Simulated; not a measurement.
# Ce2H2Ge2Co2, r2SCAN: a self-consistent calculation at fixed positions

Program: an electronic-structure code (development build), plane waves with its own PAW datasets. The cell is a slab in vacuum. It was generated, and needn't be a real material.

## Input

Lengths are in Å, energies in eV and positions fractional. Keys for the starting density, mixing and convergence are left out.

```yaml
crystal:
  lattice:
    - [7.855895, 0.0, 0.0]
    - [-0.188793, 5.720023, 0.0]
    - [0.0, 0.0, 12.83403]
  atoms:
    - { symbol: Ce, position: [0.679971, 0.880029, 0.164075], spin: 1.0 }
    - { symbol: Ce, position: [0.325222, 0.358479, 0.16835], spin: 1.0 }
    - { symbol: H, position: [0.486607, 0.101748, 0.045331] }
    - { symbol: H, position: [0.484041, 0.651826, 0.035589] }
    - { symbol: Ge, position: [0.151193, 0.872008, 0.156243] }
    - { symbol: Ge, position: [0.799197, 0.371221, 0.155046] }
    - { symbol: Co, position: [0.994233, 0.56824, 0.066496], spin: 3.0 }
    - { symbol: Co, position: [0.992541, 0.161306, 0.067081], spin: 3.0 }
kpoints:
  mp_grid: { grid: [3, 3, 1], shift: [0.0, 0.5, 0.0] }
magnetization:
  spin_polarized: true
scf:
  occupations: { method: fermi_dirac }
hamiltonian:
  pseudopotentials: { kind: paw }
  xc: r2scan
basis:
  ecutwfc: 500
```

## Result

- Free energy: -32075.3489 eV per cell, -4009.4186 eV per atom (its zero depends on the PAW datasets)
- Energy extrapolated to zero smearing: -32075.2556 eV per cell
- Valence electrons: 88
- k-points at the start of the run: 5
- Spin: collinear
- Total spin moment of the cell: about 5.6 μB

Electrons near each atom are the smooth valence density's integral over a sphere (radii in Å: Ce 1.40, H 0.66, Ge 1.40, Co 1.39). The spheres may overlap, only waves up to 11 Å⁻¹ are summed, and the values aren't ionic charges. The spin moments are the program's own, from other spheres that don't overlap.

| Atom | Electrons | Spin moment, μB |
|---|---|---|
| Ce 1 | 9.25 | 1.02 |
| Ce 2 | 9.24 | 1.03 |
| H 3 | 0.58 | -0.02 |
| H 4 | 0.57 | -0.02 |
| Ge 5 | 12.88 | -0.03 |
| Ge 6 | 13.15 | -0.01 |
| Co 7 | 16.54 | 1.70 |
| Co 8 | 16.50 | 1.72 |

Long-wave Fourier components of the smooth valence density, as its integral over the cell times exp(-iG·r), in electrons:

| h k l | d, Å | Re | Im |
|---|---|---|---|
| 0 0 1 | 12.834 | 59.2 | -56.0 |
| 1 0 0 | 7.852 | 33.1 | 3.12 |
| 1 0 1 | 6.698 | 30.9 | -12.5 |
| 1 0 -1 | 6.698 | 27.0 | 17.2 |
| 0 0 2 | 6.417 | 4.04 | -64.6 |
| 0 1 0 | 5.720 | -4.76 | -7.38 |
| 0 1 1 | 5.225 | -8.08 | -4.65 |
| 0 1 -1 | 5.225 | -1.14 | -7.65 |
| 1 0 2 | 4.969 | 20.4 | -24.7 |
| 1 0 -2 | 4.969 | 14.8 | 25.7 |
| 1 -1 0 | 4.698 | -9.47 | -1.64 |
| 1 1 0 | 4.552 | 2.06 | -9.39 |
| 1 -1 1 | 4.411 | -12.0 | 5.90 |
| 1 -1 -1 | 4.411 | -4.03 | -3.89 |

A later search on this cell and these settings reached a state 2.3 meV per atom lower, so the state above isn't the ground state. An open f shell has many self-consistent states, and a run often ends in a higher one.
